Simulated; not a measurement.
# Eu2As2Mn2F2, PBE: a self-consistent calculation at fixed positions

Program: an electronic-structure code (development build), plane waves with its own PAW datasets. The cell is strained, with displaced atoms. It was generated, and needn't be a real material.

## Input

Lengths are in Å, energies in eV and positions fractional. Keys for the starting density, mixing and convergence are left out.

```yaml
crystal:
  lattice:
    - [4.101582, 0.000297, -0.000378]
    - [0.000297, 4.09942, -0.000716]
    - [-0.000832, -0.001577, 9.037826]
  symmetry: { detect: false, time_reversal: true }
  atoms:
    - { symbol: Eu, position: [0.480473, 0.036903, 0.323712], spin: 7.0 }
    - { symbol: Eu, position: [0.979897, 0.506826, 0.652749], spin: -7.0 }
    - { symbol: As, position: [0.987331, 0.492102, 0.179583] }
    - { symbol: As, position: [0.498402, 0.973569, 0.85583] }
    - { symbol: Mn, position: [0.986258, 0.994858, 0.997304], spin: 4.5 }
    - { symbol: Mn, position: [0.517167, 0.540835, 0.003776], spin: -4.5 }
    - { symbol: F, position: [0.520109, 0.497746, 0.502205] }
    - { symbol: F, position: [0.941753, 0.047996, 0.501155] }
kpoints:
  mp_grid: { grid: [5, 5, 2], shift: [0.5, 0.5, 0.0] }
magnetization:
  spin_polarized: true
scf:
  occupations: { method: methfessel_paxton, width: 0.134 }
  lower_state_search: "off"
hamiltonian:
  pseudopotentials: { kind: paw }
  xc: pbe
basis:
  ecutwfc: 420
```

## Result

- Free energy: -36668.1580 eV per cell, -4583.5197 eV per atom (its zero depends on the PAW datasets)
- Energy extrapolated to zero smearing: -36668.1736 eV per cell
- Valence electrons: 108
- k-points at the start of the run: 26
- Spin: collinear
- Total spin moment of the cell: about 0.1 μB

Electrons near each atom are the smooth valence density's integral over a sphere (radii in Å: Eu 1.40, As 1.40, Mn 1.40, F 0.96). The spheres may overlap, only waves up to 11 Å⁻¹ are summed, and the values aren't ionic charges. The spin moments are the program's own, from other spheres that don't overlap.

| Atom | Electrons | Spin moment, μB |
|---|---|---|
| Eu 1 | 14.78 | 6.60 |
| Eu 2 | 14.78 | -6.53 |
| As 3 | 14.23 | -0.02 |
| As 4 | 14.44 | 0.01 |
| Mn 5 | 14.41 | 3.25 |
| Mn 6 | 14.49 | -3.06 |
| F 7 | 6.72 | 0.01 |
| F 8 | 6.72 | 0.00 |

Long-wave Fourier components of the smooth valence density, as its integral over the cell times exp(-iG·r), in electrons:

| h k l | d, Å | Re | Im |
|---|---|---|---|
| 0 0 1 | 9.038 | 13.9 | -2.82 |
| 0 0 2 | 4.519 | 14.7 | 0.22 |
| 1 0 0 | 4.102 | -0.39 | 6.26 |
| 0 1 0 | 4.099 | -0.36 | 0.67 |
| 1 0 -1 | 3.735 | -1.72 | -1.13 |
| 1 0 1 | 3.735 | -4.81 | 0.03 |
| 0 1 -1 | 3.734 | 9.05 | 6.77 |
| 0 1 1 | 3.733 | -0.40 | 7.38 |
| 1 0 -2 | 3.037 | -4.69 | 38.3 |
| 1 0 2 | 3.037 | 1.16 | -29.2 |
| 0 1 -2 | 3.037 | 1.48 | -33.0 |
| 0 1 2 | 3.036 | 2.00 | 37.8 |
| 0 0 3 | 3.013 | 9.78 | 11.1 |
| 1 1 0 | 2.900 | -8.07 | -5.46 |

This state isn't known to be the ground state.
